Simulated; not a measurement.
# O4Na2Mn2, PBE +U: a self-consistent calculation at fixed positions

Program: an electronic-structure code (development build), plane waves with its own PAW datasets. The cell is strained, with displaced atoms. It was generated, and needn't be a real material.

## Input

Lengths are in Å, energies in eV and positions fractional. Keys for the starting density, mixing and convergence are left out.

```yaml
crystal:
  lattice:
    - [2.774801, -0.00273, -0.008914]
    - [-0.006053, 6.148321, 0.010463]
    - [-0.01492, 0.007899, 4.643109]
  atoms:
    - { symbol: O, position: [0.214952, 0.170765, 0.732657] }
    - { symbol: O, position: [0.761232, 0.800601, 0.23381] }
    - { symbol: Na, position: [0.271447, 0.125108, 0.245404] }
    - { symbol: Na, position: [0.783553, 0.885636, 0.724357] }
    - { symbol: O, position: [0.25294, 0.571064, 0.758138] }
    - { symbol: O, position: [0.704829, 0.435492, 0.235712] }
    - { symbol: Mn, position: [0.266722, 0.624431, 0.243497], spin: 4.5 }
    - { symbol: Mn, position: [0.822841, 0.390719, 0.72705], spin: -4.5 }
kpoints:
  mp_grid: { grid: [6, 3, 4], shift: [0.5, 0.0, 0.0] }
magnetization:
  spin_polarized: true
scf:
  occupations: { method: fermi_dirac, width: 0.011 }
hamiltonian:
  pseudopotentials: { kind: paw }
  xc: pbe
  hubbard:
    projectors: all-electron-ortho-atomic
    sites:
      - { species: Mn, l: d, u_eff: 3.88 }
      - { species: O, l: p, u_eff: 0.0 }
    v: [{ species: [Mn, O], l: [d, p], v: 0.22, r_cut: 1.96 }]
basis:
  ecutwfc: 420
```

## Result

- Free energy: -13037.7914 eV per cell, -1629.7239 eV per atom (its zero depends on the PAW datasets)
- Energy extrapolated to zero smearing: -13037.7914 eV per cell
- Valence electrons: 72
- k-points at the start of the run: 36
- Spin: collinear
- Total spin moment of the cell: about 0.0 μB

Electrons near each atom are the smooth valence density's integral over a sphere (radii in Å: O 0.95, Na 1.40, Mn 1.40). The spheres may overlap, only waves up to 11 Å⁻¹ are summed, and the values aren't ionic charges. The spin moments are the program's own, from other spheres that don't overlap.

| Atom | Electrons | Spin moment, μB |
|---|---|---|
| O 1 | 5.80 | -0.04 |
| O 2 | 5.90 | 0.06 |
| Na 3 | 8.56 | 0.00 |
| Na 4 | 8.65 | 0.00 |
| O 5 | 5.93 | 0.01 |
| O 6 | 5.89 | -0.04 |
| Mn 7 | 16.51 | 2.87 |
| Mn 8 | 16.16 | -2.80 |

Long-wave Fourier components of the smooth valence density, as the integral over the cell of the density times exp(-iG·r), in electrons:

| h k l | d, Å | Re | Im |
|---|---|---|---|
| 0 1 0 | 6.148 | -13.8 | 1.13 |
| 0 0 1 | 4.643 | -1.57 | -0.21 |
| 0 1 1 | 3.711 | 9.97 | 1.93 |
| 0 1 -1 | 3.699 | -11.0 | 0.81 |
| 0 2 0 | 3.074 | 2.80 | -1.64 |
| 1 0 0 | 2.775 | 3.78 | -1.10 |
| 0 2 1 | 2.567 | -18.8 | 1.26 |
| 0 2 -1 | 2.559 | 18.5 | -5.51 |
| 1 -1 0 | 2.531 | 0.20 | 1.71 |
| 1 1 0 | 2.527 | -1.11 | -2.08 |
| 1 0 -1 | 2.389 | 12.4 | -10.1 |
| 1 0 1 | 2.375 | -14.4 | 6.70 |
| 0 0 2 | 2.321 | -42.6 | -7.15 |
| 1 -1 -1 | 2.229 | 3.05 | 2.44 |

This state isn't known to be the ground state.
